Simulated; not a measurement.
# Se4Ta2Cs2, PBE: a self-consistent calculation at fixed positions

Program: an electronic-structure code (development build), plane waves with its own PAW datasets. The cell is a known structure type with other elements put in, then strained and with its atoms displaced. It was generated, and needn't be a real material.

## Input

Lengths are in Å, energies in eV and positions fractional. Keys for the starting density, mixing and convergence are left out.

```yaml
crystal:
  lattice:
    - [1.837923, 3.341662, -0.107671]
    - [-1.991271, 3.430198, -0.072159]
    - [-0.156984, -0.458969, 17.203254]
  atoms:
    - { symbol: Se, position: [0.287474, 0.383896, 0.139661] }
    - { symbol: Se, position: [0.673703, 0.659116, 0.64059] }
    - { symbol: Se, position: [0.335141, 0.314071, 0.354543] }
    - { symbol: Se, position: [0.68455, 0.672743, 0.858784] }
    - { symbol: Ta, position: [0.994229, 0.982848, 0.255866] }
    - { symbol: Ta, position: [0.011585, 0.991118, 0.746572] }
    - { symbol: Cs, position: [0.992704, 0.9969, 0.999834] }
    - { symbol: Cs, position: [0.001256, 0.015195, 0.494854] }
kpoints:
  mp_grid: { grid: [6, 5, 1], shift: [0.0, 0.5, 0.5] }
magnetization:
  spin_polarized: false
scf:
  occupations: { method: fermi_dirac, width: 0.0384 }
  lower_state_search: "off"
hamiltonian:
  pseudopotentials: { kind: paw }
  xc: pbe
basis:
  ecutwfc: 420
```

## Result

- Free energy: -53085.9286 eV per cell, -6635.7411 eV per atom (its zero depends on the PAW datasets)
- Energy extrapolated to zero smearing: -53085.9286 eV per cell
- Valence electrons: 108
- k-points at the start of the run: 16
- Spin: not polarised

Electrons near each atom are the smooth valence density's integral over a sphere (radii in Å: Se 1.40, Ta 1.40, Cs 1.40). The spheres may overlap, only waves up to 11 Å⁻¹ are summed, and the values aren't ionic charges.

| Atom | Electrons |
|---|---|
| Se 1 | 14.96 |
| Se 2 | 15.01 |
| Se 3 | 15.07 |
| Se 4 | 14.98 |
| Ta 5 | 10.69 |
| Ta 6 | 10.65 |
| Cs 7 | 6.76 |
| Cs 8 | 6.76 |

Long-wave Fourier components of the smooth valence density, as its integral over the cell times exp(-iG·r), in electrons:

| h k l | d, Å | Re | Im |
|---|---|---|---|
| 0 0 1 | 17.182 | -0.32 | -0.46 |
| 0 0 2 | 8.591 | -21.0 | 0.58 |
| 0 0 3 | 5.728 | 2.43 | 0.18 |
| 0 0 4 | 4.296 | -20.2 | -1.79 |
| 0 0 5 | 3.437 | -4.01 | -0.27 |
| 0 1 0 | 3.398 | -3.03 | 2.55 |
| 1 1 0 | 3.380 | -3.62 | 1.23 |
| 1 1 -1 | 3.350 | -32.0 | 2.52 |
| 0 1 -1 | 3.339 | 26.9 | 1.12 |
| 0 1 1 | 3.327 | -32.1 | 3.38 |
| 1 1 1 | 3.283 | 30.2 | 1.56 |
| 1 0 0 | 3.265 | 2.69 | -0.47 |
| 1 0 -1 | 3.233 | 33.3 | 0.37 |
| 1 1 -2 | 3.204 | -1.64 | 0.70 |

This state isn't known to be the ground state.
